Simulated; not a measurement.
# O6W2, a composed functional: a self-consistent calculation at fixed positions

Program: an electronic-structure code (development build), plane waves with its own PAW datasets. The cell is strained, with displaced atoms. It was generated, and needn't be a real material.

## Input

Lengths are in Å, energies in eV and positions fractional. Keys for the starting density, mixing and convergence are left out.

```yaml
crystal:
  lattice:
    - [5.62419296, -0.02073112, -0.01328485]
    - [-0.02073112, 5.57324044, -0.00719484]
    - [-0.00895138, -0.00484791, 3.7876008]
  atoms:
    - { symbol: O, position: [0.23730245, 0.2406032, 0.46879113] }
    - { symbol: O, position: [0.74891574, 0.75635583, 0.51637038] }
    - { symbol: W, position: [0.25500924, 0.24324616, 0.93499745] }
    - { symbol: W, position: [0.74545494, 0.74995569, 0.07200758] }
    - { symbol: O, position: [0.00587878, 0.99246139, 0.00503664] }
    - { symbol: O, position: [0.50365977, 0.00499989, 0.01457252] }
    - { symbol: O, position: [0.5024075, 0.50362043, 0.00700125] }
    - { symbol: O, position: [0.99913087, 0.49492702, 0.9870551] }
kpoints:
  mp_grid: { grid: [2, 2, 3], shift: [0, 0, 0] }
magnetization:
  spin_polarized: false
scf:
  occupations: { method: fermi_dirac, width: 0.0131 }
hamiltonian:
  pseudopotentials: { kind: paw }
  xc: { preset: r2scan0, exx: 0.058 }
basis:
  ecutwfc: 500
```

## Result

The hybrid ran on the mesh above. Its free energy and density were then corrected to a 3×3×5 mesh, by adding the change that an r2SCAN run showed between the two meshes.

- Free energy: -24204.6867 eV per cell, -3025.5858 eV per atom (its zero depends on the PAW datasets)
- Valence electrons: 64
- k-points at the start of the run: 8
- Spin: not polarised

Electrons near each atom are the smooth valence density's integral over a sphere (radii in Å: O 0.95, W 1.40). The spheres may overlap, only waves up to 11 Å⁻¹ are summed, and the values aren't ionic charges.

| Atom | Electrons |
|---|---|
| O 1 | 5.86 |
| O 2 | 5.93 |
| W 3 | 13.02 |
| W 4 | 13.28 |
| O 5 | 5.72 |
| O 6 | 5.74 |
| O 7 | 5.73 |
| O 8 | 5.68 |

Long-wave Fourier components of the smooth valence density, as its integral over the cell times exp(-iG·r), in electrons:

| h k l | d, Å | Re | Im |
|---|---|---|---|
| 1 0 0 | 5.624 | -0.20 | 0.04 |
| 0 1 0 | 5.573 | 0.99 | 0.04 |
| 1 -1 0 | 3.973 | 28.0 | -0.36 |
| 1 1 0 | 3.944 | -27.9 | -0.96 |
| 0 0 1 | 3.788 | 25.9 | -1.27 |
| 1 0 -1 | 3.148 | -5.60 | -0.95 |
| 0 1 -1 | 3.136 | -5.03 | 0.51 |
| 1 0 1 | 3.135 | 4.13 | 0.63 |
| 0 1 1 | 3.129 | 4.68 | -0.78 |
| 2 0 0 | 2.812 | -4.38 | -1.31 |
| 0 2 0 | 2.787 | -4.35 | -0.52 |
| 1 -1 -1 | 2.744 | 2.91 | 0.15 |
| 1 -1 1 | 2.740 | 3.39 | -1.74 |
| 1 1 -1 | 2.739 | -3.00 | -0.24 |

This state isn't known to be the ground state.
